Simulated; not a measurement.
# Na4Li2Cl9N, BLYP: a self-consistent calculation at fixed positions

Program: an electronic-structure code (development build), plane waves with its own PAW datasets. The cell is a crystal's, with a point defect. It was generated, and needn't be a real material.

## Input

Lengths are in Å, energies in eV and positions fractional. Keys for the starting density, mixing and convergence are left out.

```yaml
crystal:
  lattice:
    - [6.926304, 0.133014, -0.122956]
    - [0.147161, 6.45012, 0.080327]
    - [-0.214955, 0.067449, 7.662741]
  atoms:
    - { symbol: Na, position: [0.50313, 0.025014, 0.205222] }
    - { symbol: Na, position: [0.04969, 0.502626, 0.458402] }
    - { symbol: Na, position: [0.572992, 0.055177, 0.72416] }
    - { symbol: Na, position: [0.908786, 0.551633, 0.947616] }
    - { symbol: Li, position: [0.341937, 0.56954, 0.895234] }
    - { symbol: Li, position: [0.118561, 0.010276, 0.820165] }
    - { symbol: Cl, position: [0.498809, 0.479057, 0.470324] }
    - { symbol: Cl, position: [0.987237, 0.989875, 0.188193] }
    - { symbol: Cl, position: [0.161945, 0.717759, 0.714302] }
    - { symbol: Cl, position: [0.899304, 0.255919, 0.693484] }
    - { symbol: Cl, position: [0.700418, 0.763433, 0.448316] }
    - { symbol: "N", position: [0.302719, 0.219255, 0.463408] }
    - { symbol: Cl, position: [0.214448, 0.661533, 0.197834] }
    - { symbol: Cl, position: [0.844472, 0.270235, 0.195984] }
    - { symbol: Cl, position: [0.338562, 0.217377, 0.938636] }
    - { symbol: Cl, position: [0.61501, 0.765703, 0.941941] }
kpoints:
  mp_grid: { grid: [3, 3, 3], shift: [0.0, 0.5, 0.5] }
magnetization:
  spin_polarized: false
scf:
  occupations: { method: cold, width: 0.0138 }
  lower_state_search: "off"
hamiltonian:
  pseudopotentials: { kind: paw }
  xc: blyp
basis:
  ecutwfc: 420
```

## Result

- Free energy: -16528.4244 eV per cell, -1033.0265 eV per atom (its zero depends on the PAW datasets)
- Energy extrapolated to zero smearing: -16528.4242 eV per cell
- Valence electrons: 110
- k-points at the start of the run: 14
- Spin: not polarised

Electrons near each atom are the smooth valence density's integral over a sphere (radii in Å: Na 1.40, Li 1.40, Cl 1.28, N 1.02). The spheres may overlap, only waves up to 11 Å⁻¹ are summed, and the values aren't ionic charges.

| Atom | Electrons |
|---|---|
| Na 1 | 8.27 |
| Na 2 | 8.39 |
| Na 3 | 8.35 |
| Na 4 | 8.37 |
| Li 5 | 3.30 |
| Li 6 | 3.18 |
| Cl 7 | 6.03 |
| Cl 8 | 6.23 |
| Cl 9 | 6.35 |
| Cl 10 | 6.25 |
| Cl 11 | 6.18 |
| N 12 | 4.23 |
| Cl 13 | 6.20 |
| Cl 14 | 6.29 |
| Cl 15 | 6.30 |
| Cl 16 | 6.30 |

Long-wave Fourier components of the smooth valence density, as its integral over the cell times exp(-iG·r), in electrons:

| h k l | d, Å | Re | Im |
|---|---|---|---|
| 0 0 1 | 7.656 | 1.94 | -0.25 |
| 1 0 0 | 6.915 | 1.31 | 0.02 |
| 0 1 0 | 6.445 | -2.10 | -0.02 |
| 1 0 -1 | 5.255 | 0.89 | 2.56 |
| 1 0 1 | 5.017 | 0.05 | 0.43 |
| 0 1 1 | 4.986 | 8.08 | 2.09 |
| 0 1 -1 | 4.877 | 6.88 | 4.68 |
| 1 1 0 | 4.819 | -17.5 | 5.56 |
| 1 -1 0 | 4.617 | -17.3 | 3.43 |
| 1 1 -1 | 4.107 | -0.69 | -2.56 |
| 1 1 1 | 4.050 | -1.00 | -7.47 |
| 1 -1 -1 | 4.039 | -4.69 | -2.88 |
| 1 -1 1 | 3.874 | -0.57 | -7.36 |
| 0 0 2 | 3.828 | -1.72 | 4.19 |

This state isn't known to be the ground state.
